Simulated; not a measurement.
# Cu2Al2O4, r2SCAN +U: a self-consistent calculation at fixed positions

Program: an electronic-structure code (development build), plane waves with its own PAW datasets. The cell matches entry 1531583 of the Crystallography Open Database, at 1.010 times its volume per atom.

## Input

Lengths are in Å, energies in eV and positions fractional. Keys for the starting density, mixing and convergence are left out.

```yaml
crystal:
  lattice:
    - [2.82837938, 0.0, 0.0]
    - [-1.41418969, 2.4494528, 0.0]
    - [0.0, 0.0, 11.31020655]
  atoms:
    - { symbol: Cu, position: [0.3333, 0.6667, 0.25] }
    - { symbol: Cu, position: [0.6666, 0.3333, 0.75] }
    - { symbol: Al, position: [0.0, 0.0, 0.0] }
    - { symbol: Al, position: [0.0, 0.0, 0.5] }
    - { symbol: O, position: [0.3333, 0.6667, 0.0843] }
    - { symbol: O, position: [0.6666, 0.3333, 0.5843] }
    - { symbol: O, position: [0.3333, 0.6667, 0.4157] }
    - { symbol: O, position: [0.6667, 0.3334, 0.9157] }
kpoints:
  mp_grid: { grid: [7, 7, 2], shift: [0.0, 0.0, 0.0] }
magnetization:
  spin_polarized: true
scf:
  occupations: { method: fermi_dirac, width: 0.0607 }
hamiltonian:
  pseudopotentials: { kind: paw }
  xc: r2scan
  hubbard:
    projectors: all-electron-ortho-atomic
    sites: [{ species: Cu, l: d, u: 7.34, j: 0.88 }]
basis:
  ecutwfc: 500
```

## Result

- Free energy: -16623.9910 eV per cell, -2077.9989 eV per atom (its zero depends on the PAW datasets)
- Energy extrapolated to zero smearing: -16623.9910 eV per cell
- Valence electrons: 68
- k-points at the start of the run: 50
- Spin: collinear, with every site's spin moment under 0.01 μB

Electrons near each atom are the smooth valence density's integral over a sphere (radii in Å: Cu 1.40, Al 1.40, O 0.95). The spheres may overlap, only waves up to 11 Å⁻¹ are summed, and the values aren't ionic charges.

| Atom | Electrons |
|---|---|
| Cu 1 | 18.94 |
| Cu 2 | 18.94 |
| Al 3 | 4.10 |
| Al 4 | 4.10 |
| O 5 | 5.91 |
| O 6 | 5.91 |
| O 7 | 5.91 |
| O 8 | 5.91 |

Long-wave Fourier components of the smooth valence density, as its integral over the cell times exp(-iG·r), in electrons:

| h k l | d, Å | Re | Im |
|---|---|---|---|
| 0 0 2 | 5.655 | -20.3 | 0.00 |
| 0 0 4 | 2.828 | 20.2 | 0.00 |
| 0 1 0 | 2.450 | -20.7 | 0.00 |
| 1 0 0 | 2.449 | -20.7 | -0.01 |
| 1 -1 0 | 2.449 | -20.7 | -0.01 |
| 0 1 1 | 2.394 | 29.1 | 0.00 |
| 0 1 -1 | 2.394 | -29.1 | 0.00 |
| 1 0 1 | 2.394 | -29.1 | -0.01 |
| 1 0 -1 | 2.394 | 29.1 | 0.01 |
| 1 -1 1 | 2.394 | 29.1 | 0.01 |
| 1 -1 -1 | 2.394 | -29.1 | -0.01 |
| 0 1 2 | 2.248 | 9.00 | 0.00 |
| 0 1 -2 | 2.248 | 9.00 | 0.00 |
| 1 0 2 | 2.248 | 9.00 | 0.01 |

This state isn't known to be the ground state.
